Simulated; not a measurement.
# Sn2LaNi2, a composed functional: a self-consistent calculation at fixed positions

Program: an electronic-structure code (development build), plane waves with its own PAW datasets. The cell matches entry 1539400 of the Crystallography Open Database, at 0.974 times its volume per atom.

## Input

Lengths are in Å, energies in eV and positions fractional. Keys for the starting density, mixing and convergence are left out.

```yaml
crystal:
  lattice:
    - [0.0, 4.421832, 0.0]
    - [4.421832, 0.0, 0.0]
    - [2.210916, 2.210916, -5.050266]
  atoms:
    - { symbol: Sn, position: [0.375, 0.375, 0.25] }
    - { symbol: Sn, position: [0.625, 0.625, 0.75] }
    - { symbol: La, position: [0.0, 0.0, 0.0] }
    - { symbol: Ni, position: [0.75, 0.25, 0.5] }
    - { symbol: Ni, position: [0.25, 0.75, 0.5] }
kpoints:
  mp_grid: { grid: [5, 5, 4], shift: [0.5, 0.5, 0.0] }
magnetization:
  spin_polarized: false
scf:
  occupations: { method: gaussian, width: 0.1134 }
  lower_state_search: "off"
hamiltonian:
  pseudopotentials: { kind: paw }
  xc: { exchange: { slater: 0.5, pbe: 0.5 }, correlation: lda }
basis:
  ecutwfc: 420
```

## Result

- Free energy: -29801.5201 eV per cell, -5960.3040 eV per atom (its zero depends on the PAW datasets)
- Energy extrapolated to zero smearing: -29801.5080 eV per cell
- Valence electrons: 75
- k-points at the start of the run: 33
- Spin: not polarised

Electrons near each atom are the smooth valence density's integral over a sphere (radii in Å: Sn 1.40, La 1.40, Ni 1.38). The spheres may overlap, only waves up to 11 Å⁻¹ are summed, and the values aren't ionic charges.

| Atom | Electrons |
|---|---|
| Sn 1 | 12.65 |
| Sn 2 | 12.65 |
| La 3 | 8.22 |
| Ni 4 | 17.74 |
| Ni 5 | 17.74 |

Long-wave Fourier components of the smooth valence density, as its integral over the cell times exp(-iG·r), in electrons:

| h k l | d, Å | Re | Im |
|---|---|---|---|
| 0 0 1 | 5.050 | -25.0 | 0.00 |
| 0 1 0 | 4.051 | -8.32 | 0.00 |
| 0 1 1 | 4.051 | -8.32 | 0.00 |
| 1 0 0 | 4.051 | -8.32 | 0.00 |
| 1 0 1 | 4.051 | -8.32 | 0.00 |
| 1 1 1 | 3.127 | -6.71 | 0.00 |
| 1 -1 0 | 3.127 | -6.72 | 0.00 |
| 0 1 2 | 2.679 | 13.6 | 0.00 |
| 0 1 -1 | 2.679 | 13.6 | 0.00 |
| 1 0 2 | 2.679 | 13.6 | 0.00 |
| 1 0 -1 | 2.679 | 13.6 | 0.00 |
| 1 1 0 | 2.658 | 28.8 | 0.00 |
| 1 1 2 | 2.658 | 28.8 | 0.00 |
| 1 -1 1 | 2.658 | 28.8 | 0.00 |

This state isn't known to be the ground state.
